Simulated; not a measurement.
# Cs3Cl9Mn2, r2SCAN +U: a self-consistent calculation at fixed positions

Program: an electronic-structure code (development build), plane waves with its own PAW datasets. The cell is a crystal's, with a point defect. It was generated, and needn't be a real material.

## Input

Lengths are in Å, energies in eV and positions fractional. Keys for the starting density, mixing and convergence are left out.

```yaml
crystal:
  lattice:
    - [3.592291, 6.552434, 0.265665]
    - [-3.694346, 6.611356, 0.042109]
    - [0.313254, -4.16598, 8.984629]
  atoms:
    - { symbol: Cs, position: [0.186645, 0.183828, 0.650979] }
    - { symbol: Cs, position: [0.705944, 0.807232, 0.346667] }
    - { symbol: Cl, position: [0.692436, 0.286947, 0.653669] }
    - { symbol: Cl, position: [0.748712, 0.710827, 0.668442] }
    - { symbol: Cl, position: [0.244858, 0.683135, 0.683527] }
    - { symbol: Cl, position: [0.237238, 0.748559, 0.326796] }
    - { symbol: Cl, position: [0.802404, 0.310175, 0.371996] }
    - { symbol: Cl, position: [0.26808, 0.26067, 0.283582] }
    - { symbol: Cs, position: [0.963687, 0.950091, 0.958646] }
    - { symbol: Mn, position: [0.653895, 0.622348, 0.867902], spin: 4.5 }
    - { symbol: Mn, position: [0.428915, 0.526566, 0.448867], spin: 4.5 }
    - { symbol: Cl, position: [0.504968, 0.46653, 0.00804] }
    - { symbol: Cl, position: [0.063412, 0.440745, 0.975296] }
    - { symbol: Cl, position: [0.514015, 0.008254, 0.046245] }
kpoints:
  mp_grid: { grid: [3, 3, 2], shift: [0.5, 0.0, 0.5] }
magnetization:
  spin_polarized: true
scf:
  occupations: { method: fermi_dirac }
hamiltonian:
  pseudopotentials: { kind: paw }
  xc: r2scan
  hubbard:
    sites: [{ species: Mn, l: d, u_eff: 5.49 }]
    projectors: all-electron-ortho-atomic
basis:
  ecutwfc: 500
```

## Result

- Free energy: -34636.8622 eV per cell, -2474.0616 eV per atom (its zero depends on the PAW datasets)
- Energy extrapolated to zero smearing: -34636.7289 eV per cell
- Valence electrons: 120
- k-points at the start of the run: 9
- Spin: collinear
- Total spin moment of the cell: about 8.1 μB

Electrons near each atom are the smooth valence density's integral over a sphere (radii in Å: Cs 1.40, Cl 1.28, Mn 1.40). The spheres may overlap, only waves up to 11 Å⁻¹ are summed, and the values aren't ionic charges. The spin moments are the program's own, from other spheres that don't overlap.

| Atom | Electrons | Spin moment, μB |
|---|---|---|
| Cs 1 | 6.69 | 0.00 |
| Cs 2 | 6.68 | 0.00 |
| Cl 3 | 6.20 | -0.12 |
| Cl 4 | 6.21 | -0.06 |
| Cl 5 | 6.20 | -0.06 |
| Cl 6 | 6.38 | -0.02 |
| Cl 7 | 6.15 | -0.19 |
| Cl 8 | 6.08 | -0.34 |
| Cs 9 | 6.69 | 0.00 |
| Mn 10 | 13.53 | 4.58 |
| Mn 11 | 14.02 | 4.08 |
| Cl 12 | 6.09 | -0.26 |
| Cl 13 | 6.15 | -0.15 |
| Cl 14 | 6.11 | -0.27 |

Long-wave Fourier components of the smooth valence density, as its integral over the cell times exp(-iG·r), in electrons:

| h k l | d, Å | Re | Im |
|---|---|---|---|
| 0 0 1 | 9.066 | -4.55 | 6.87 |
| 1 1 -1 | 6.322 | -26.4 | -2.81 |
| 1 0 0 | 6.261 | -18.9 | 4.73 |
| 0 1 0 | 6.201 | -24.9 | 9.77 |
| 1 1 0 | 6.036 | 9.33 | -8.55 |
| 0 1 -1 | 5.873 | 13.8 | 8.72 |
| 1 0 -1 | 5.568 | 16.1 | 5.40 |
| 1 0 1 | 4.817 | -5.85 | 11.3 |
| 1 1 -2 | 4.616 | 2.87 | -1.91 |
| 0 1 1 | 4.596 | 0.34 | -2.81 |
| 0 0 2 | 4.533 | 8.23 | 18.7 |
| 1 1 1 | 4.295 | -4.24 | -4.48 |
| 0 1 -2 | 4.214 | 4.79 | 12.5 |
| 1 0 -2 | 3.974 | 0.52 | 6.52 |

This state isn't known to be the ground state.
